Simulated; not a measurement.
# Si4I12, PBE: a self-consistent calculation at fixed positions

Program: an electronic-structure code (development build), plane waves with its own PAW datasets. The system is an isolated atom, molecule or cluster in a periodic box.

## Input

Lengths are in Å, energies in eV and positions fractional. Keys for the starting density, mixing and convergence are left out.

```yaml
crystal:
  lattice:
    - [14.491679, 0.0, 0.0]
    - [0.0, 13.165135, 0.0]
    - [0.0, 0.0, 18.73132]
  atoms:
    - { symbol: Si, position: [0.451025382, 0.612162821, 0.668438193] }
    - { symbol: I, position: [0.348582761, 0.670653442, 0.583757409] }
    - { symbol: I, position: [0.605396061, 0.643451265, 0.636421951] }
    - { symbol: I, position: [0.416169404, 0.689852078, 0.782015409] }
    - { symbol: Si, position: [0.432516667, 0.442413563, 0.680812902] }
    - { symbol: I, position: [0.469803466, 0.369711519, 0.569924255] }
    - { symbol: I, position: [0.281757504, 0.410650045, 0.713639249] }
    - { symbol: I, position: [0.53469135, 0.391145663, 0.771541456] }
    - { symbol: I, position: [0.531601678, 0.623843587, 0.427119606] }
    - { symbol: Si, position: [0.567536727, 0.550442619, 0.318301232] }
    - { symbol: I, position: [0.718242496, 0.580975084, 0.284563416] }
    - { symbol: I, position: [0.466415496, 0.603704871, 0.228086479] }
    - { symbol: Si, position: [0.549637388, 0.380267504, 0.325474889] }
    - { symbol: I, position: [0.395964475, 0.356895728, 0.360838989] }
    - { symbol: I, position: [0.650407658, 0.324847375, 0.415423782] }
    - { symbol: I, position: [0.581755765, 0.310147922, 0.217984591] }
kpoints:
  mp_grid: { grid: [1, 1, 1], shift: [0.0, 0.0, 0.0] }
magnetization:
  spin_polarized: false
scf:
  occupations: { method: gaussian, width: 0.0579 }
  lower_state_search: "off"
hamiltonian:
  pseudopotentials: { kind: paw }
  xc: pbe
basis:
  ecutwfc: 420
```

## Result

- Free energy: -92702.1967 eV per cell, -5793.8873 eV per atom (its zero depends on the PAW datasets)
- Energy extrapolated to zero smearing: -92702.1967 eV per cell
- Valence electrons: 220
- k-points at the start of the run: 1
- Spin: not polarised

Electrons near each atom are the smooth valence density's integral over a sphere (radii in Å: Si 1.40, I 1.40). The spheres may overlap, only waves up to 11 Å⁻¹ are summed, and the values aren't ionic charges.

| Atom | Electrons |
|---|---|
| Si 1 | 3.89 |
| I 2 | 15.20 |
| I 3 | 15.17 |
| I 4 | 15.14 |
| Si 5 | 3.95 |
| I 6 | 15.17 |
| I 7 | 15.20 |
| I 8 | 15.17 |
| I 9 | 15.19 |
| Si 10 | 4.01 |
| I 11 | 15.20 |
| I 12 | 15.18 |
| Si 13 | 4.03 |
| I 14 | 15.18 |
| I 15 | 15.18 |
| I 16 | 15.23 |

Long-wave Fourier components of the smooth valence density, as its integral over the cell times exp(-iG·r), in electrons:

| h k l | d, Å | Re | Im |
|---|---|---|---|
| 0 0 1 | 18.731 | -83.8 | -0.65 |
| 1 0 0 | 14.492 | -160 | 0.13 |
| 0 1 0 | 13.165 | -138 | -2.08 |
| 1 0 1 | 11.462 | 105 | 0.67 |
| 1 0 -1 | 11.462 | 13.7 | -0.78 |
| 0 1 1 | 10.771 | 32.8 | 1.93 |
| 0 1 -1 | 10.771 | 71.4 | -0.37 |
| 1 1 0 | 9.745 | 104 | 1.30 |
| 1 -1 0 | 9.745 | 91.1 | -1.82 |
| 0 0 2 | 9.366 | -66.8 | -0.15 |
| 1 1 1 | 8.645 | -47.3 | -2.10 |
| 1 1 -1 | 8.645 | -26.1 | 0.64 |
| 1 -1 1 | 8.645 | -85.4 | 0.10 |
| 1 -1 -1 | 8.645 | 8.84 | 0.89 |

This state isn't known to be the ground state.
